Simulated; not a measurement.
# PdCl, LC-ωPBE: a self-consistent calculation at fixed positions

Program: an electronic-structure code (development build), plane waves with its own PAW datasets. The cell is a known structure type with other elements put in, at an estimated volume. It was generated, and needn't be a real material.

## Input

Lengths are in Å, energies in eV and positions fractional. Keys for the starting density, mixing and convergence are left out.

```yaml
crystal:
  lattice:
    - [0.0, 2.65361374, 2.65361374]
    - [2.65361374, 0.0, 2.65361374]
    - [2.65361374, 2.65361374, 0.0]
  atoms:
    - { symbol: Pd, position: [0.0, 0.0, 0.0], spin: 1.0 }
    - { symbol: Cl, position: [0.5, 0.5, 0.5] }
kpoints:
  mp_grid: { grid: [6, 6, 6], shift: [0, 0, 0] }
magnetization:
  spin_polarized: true
scf:
  occupations: { method: fermi_dirac }
hamiltonian:
  pseudopotentials: { kind: paw }
  xc: lc_wpbe
basis:
  ecutwfc: 420
```

## Result

- Free energy: -8051.8682 eV per cell, -4025.9341 eV per atom (its zero depends on the PAW datasets)
- Energy extrapolated to zero smearing: -8051.8682 eV per cell
- Valence electrons: 25
- k-points at the start of the run: 16
- Spin: collinear
- Total spin moment of the cell: about 1.0 μB

Electrons near each atom are the smooth valence density's integral over a sphere (radii in Å: Pd 1.40, Cl 1.28). The spheres may overlap, only waves up to 11 Å⁻¹ are summed, and the values aren't ionic charges. The spin moments are the program's own, from other spheres that don't overlap.

| Atom | Electrons | Spin moment, μB |
|---|---|---|
| Pd 1 | 16.94 | 0.86 |
| Cl 2 | 6.32 | 0.09 |

Long-wave Fourier components of the smooth valence density, as its integral over the cell times exp(-iG·r), in electrons:

| h k l | d, Å | Re | Im |
|---|---|---|---|
| 1 1 1 | 3.064 | 8.23 | 0.00 |
| 0 0 1 | 3.064 | 8.23 | 0.00 |
| 0 1 0 | 3.064 | 8.23 | 0.00 |
| 1 0 0 | 3.064 | 8.23 | 0.00 |
| 0 1 1 | 2.654 | 13.3 | 0.00 |
| 1 0 1 | 2.654 | 13.5 | 0.00 |
| 1 1 0 | 2.654 | 13.3 | 0.00 |
| 1 1 2 | 1.876 | 7.97 | 0.00 |
| 1 -1 0 | 1.876 | 7.97 | 0.00 |
| 0 1 -1 | 1.876 | 7.97 | 0.00 |
| 1 0 -1 | 1.876 | 7.75 | 0.00 |
| 1 2 1 | 1.876 | 7.75 | 0.00 |
| 2 1 1 | 1.876 | 7.97 | 0.00 |
| 1 2 2 | 1.600 | 4.49 | 0.00 |

This state isn't known to be the ground state.
